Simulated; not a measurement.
# C2Ce2Cs2Se6, PBE: a self-consistent calculation at fixed positions

Program: an electronic-structure code (development build), plane waves with its own PAW datasets. The cell is a known structure type with other elements put in, then strained and with its atoms displaced. It was generated, and needn't be a real material.

## Input

Lengths are in Å, energies in eV and positions fractional. Keys for the starting density, mixing and convergence are left out.

```yaml
crystal:
  lattice:
    - [4.112173, 0.00366, 0.124524]
    - [2.049488, -7.196588, 0.312495]
    - [-0.322329, 0.359231, -10.806327]
  atoms:
    - { symbol: C, position: [0.47101, 0.058589, 0.745615] }
    - { symbol: C, position: [0.568385, 0.90598, 0.248664] }
    - { symbol: Ce, position: [0.976768, 0.995873, 0.004351] }
    - { symbol: Ce, position: [0.977291, 0.996632, 0.475225] }
    - { symbol: Cs, position: [0.77305, 0.520104, 0.761267] }
    - { symbol: Cs, position: [0.283708, 0.503465, 0.255967] }
    - { symbol: Se, position: [0.388272, 0.264552, 0.94761] }
    - { symbol: Se, position: [0.624069, 0.732098, 0.438978] }
    - { symbol: Se, position: [0.626484, 0.75239, 0.052077] }
    - { symbol: Se, position: [0.365765, 0.24331, 0.55975] }
    - { symbol: Se, position: [0.067228, 0.878276, 0.751107] }
    - { symbol: Se, position: [0.948134, 0.129604, 0.251409] }
kpoints:
  mp_grid: { grid: [5, 3, 2], shift: [0.0, 0.0, 0.0] }
magnetization:
  spin_polarized: false
scf:
  occupations: { method: fermi_dirac }
  lower_state_search: "off"
hamiltonian:
  pseudopotentials: { kind: paw }
  xc: pbe
basis:
  ecutwfc: 420
```

## Result

- Free energy: -57811.9621 eV per cell, -4817.6635 eV per atom (its zero depends on the PAW datasets)
- Energy extrapolated to zero smearing: -57811.7446 eV per cell
- Valence electrons: 146
- k-points at the start of the run: 16
- Spin: not polarised

Electrons near each atom are the smooth valence density's integral over a sphere (radii in Å: C 1.06, Ce 1.40, Cs 1.40, Se 1.40). The spheres may overlap, only waves up to 11 Å⁻¹ are summed, and the values aren't ionic charges.

| Atom | Electrons |
|---|---|
| C 1 | 3.10 |
| C 2 | 3.15 |
| Ce 3 | 9.43 |
| Ce 4 | 9.42 |
| Cs 5 | 6.72 |
| Cs 6 | 6.74 |
| Se 7 | 14.99 |
| Se 8 | 15.10 |
| Se 9 | 15.09 |
| Se 10 | 15.03 |
| Se 11 | 14.97 |
| Se 12 | 15.06 |

Long-wave Fourier components of the smooth valence density, as its integral over the cell times exp(-iG·r), in electrons:

| h k l | d, Å | Re | Im |
|---|---|---|---|
| 0 0 1 | 10.773 | 0.83 | -2.11 |
| 0 1 0 | 7.186 | 30.4 | 1.65 |
| 0 1 -1 | 6.175 | -2.31 | 0.90 |
| 0 1 1 | 5.799 | 1.72 | 0.00 |
| 0 0 2 | 5.386 | 12.5 | 3.94 |
| 0 1 -2 | 4.458 | 1.66 | 0.70 |
| 0 1 2 | 4.176 | -3.48 | -2.02 |
| 1 0 0 | 3.954 | -5.04 | 1.83 |
| 1 1 0 | 3.943 | -3.73 | 0.39 |
| 1 1 -1 | 3.798 | 15.7 | 5.62 |
| 1 0 -1 | 3.760 | -15.5 | 1.98 |
| 1 0 1 | 3.665 | 13.2 | 1.51 |
| 1 1 1 | 3.615 | -14.0 | 0.48 |
| 0 2 0 | 3.593 | -25.2 | -1.13 |

This state isn't known to be the ground state.
